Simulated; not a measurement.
# Ti2As2Te2, a composed functional: a self-consistent calculation at fixed positions

Program: an electronic-structure code (development build), plane waves with its own PAW datasets. The cell is strained, with displaced atoms. It was generated, and needn't be a real material.

## Input

Lengths are in Å, energies in eV and positions fractional. Keys for the starting density, mixing and convergence are left out.

```yaml
crystal:
  lattice:
    - [0.002664, 5.272538, -0.005227]
    - [3.574202, 0.001814, -0.001798]
    - [1.791653, 2.643546, -6.412811]
  atoms:
    - { symbol: Ti, position: [0.156367, 0.649095, 0.747744], spin: 1.0 }
    - { symbol: Ti, position: [0.888709, 0.421808, 0.231297], spin: -1.0 }
    - { symbol: As, position: [0.263871, 0.018713, 0.997115], spin: 0.0 }
    - { symbol: As, position: [0.742952, 0.077323, 0.99183], spin: 0.0 }
    - { symbol: Te, position: [0.331548, 0.283229, 0.404239], spin: 0.0 }
    - { symbol: Te, position: [0.672289, 0.697578, 0.586449], spin: 0.0 }
kpoints:
  mp_grid: { grid: [2, 3, 2], shift: [0, 0, 0] }
magnetization:
  spin_polarized: true
scf:
  occupations: { method: fermi_dirac, width: 0.0111 }
hamiltonian:
  pseudopotentials: { kind: paw }
  xc: { preset: r2scan0, exx: 0.364 }
basis:
  ecutwfc: 500
```

## Result

The hybrid ran on the mesh above. Its free energy and density were then corrected to a 4×5×3 mesh, by adding the change that an r2SCAN run showed between the two meshes.

- Free energy: -28724.5964 eV per cell, -4787.4327 eV per atom (its zero depends on the PAW datasets)
- Valence electrons: 86
- k-points at the start of the run: 8
- Spin: collinear
- Total spin moment of the cell: about -0.1 μB

Electrons near each atom are the smooth valence density's integral over a sphere (radii in Å: Ti 1.40, As 1.40, Te 1.40). The spheres may overlap, only waves up to 11 Å⁻¹ are summed, and the values aren't ionic charges. The spin moments are the program's own, from other spheres that don't overlap.

| Atom | Electrons | Spin moment, μB |
|---|---|---|
| Ti 1 | 10.87 | -0.18 |
| Ti 2 | 10.78 | 0.05 |
| As 3 | 14.21 | 0.02 |
| As 4 | 14.14 | 0.00 |
| Te 5 | 14.24 | 0.00 |
| Te 6 | 14.27 | -0.01 |

Long-wave Fourier components of the smooth valence density, as its integral over the cell times exp(-iG·r), in electrons:

| h k l | d, Å | Re | Im |
|---|---|---|---|
| 0 0 1 | 6.409 | 4.68 | 0.33 |
| 1 0 1 | 4.880 | 11.0 | -1.18 |
| 1 0 0 | 4.873 | -1.16 | -1.62 |
| 0 1 1 | 3.444 | 3.60 | -4.51 |
| 0 1 0 | 3.442 | 3.15 | -4.02 |
| 1 0 2 | 3.323 | 1.13 | 0.56 |
| 1 0 -1 | 3.316 | 6.11 | 1.61 |
| 0 0 2 | 3.205 | 14.2 | -0.07 |
| 1 1 1 | 2.960 | 6.58 | 4.99 |
| 1 -1 0 | 2.957 | -0.73 | -3.76 |
| 0 1 2 | 2.743 | 40.3 | -3.56 |
| 0 1 -1 | 2.740 | 38.0 | -8.03 |
| 1 1 2 | 2.689 | -15.3 | -1.88 |
| 1 -1 1 | 2.685 | -22.9 | -1.17 |

This state isn't known to be the ground state.
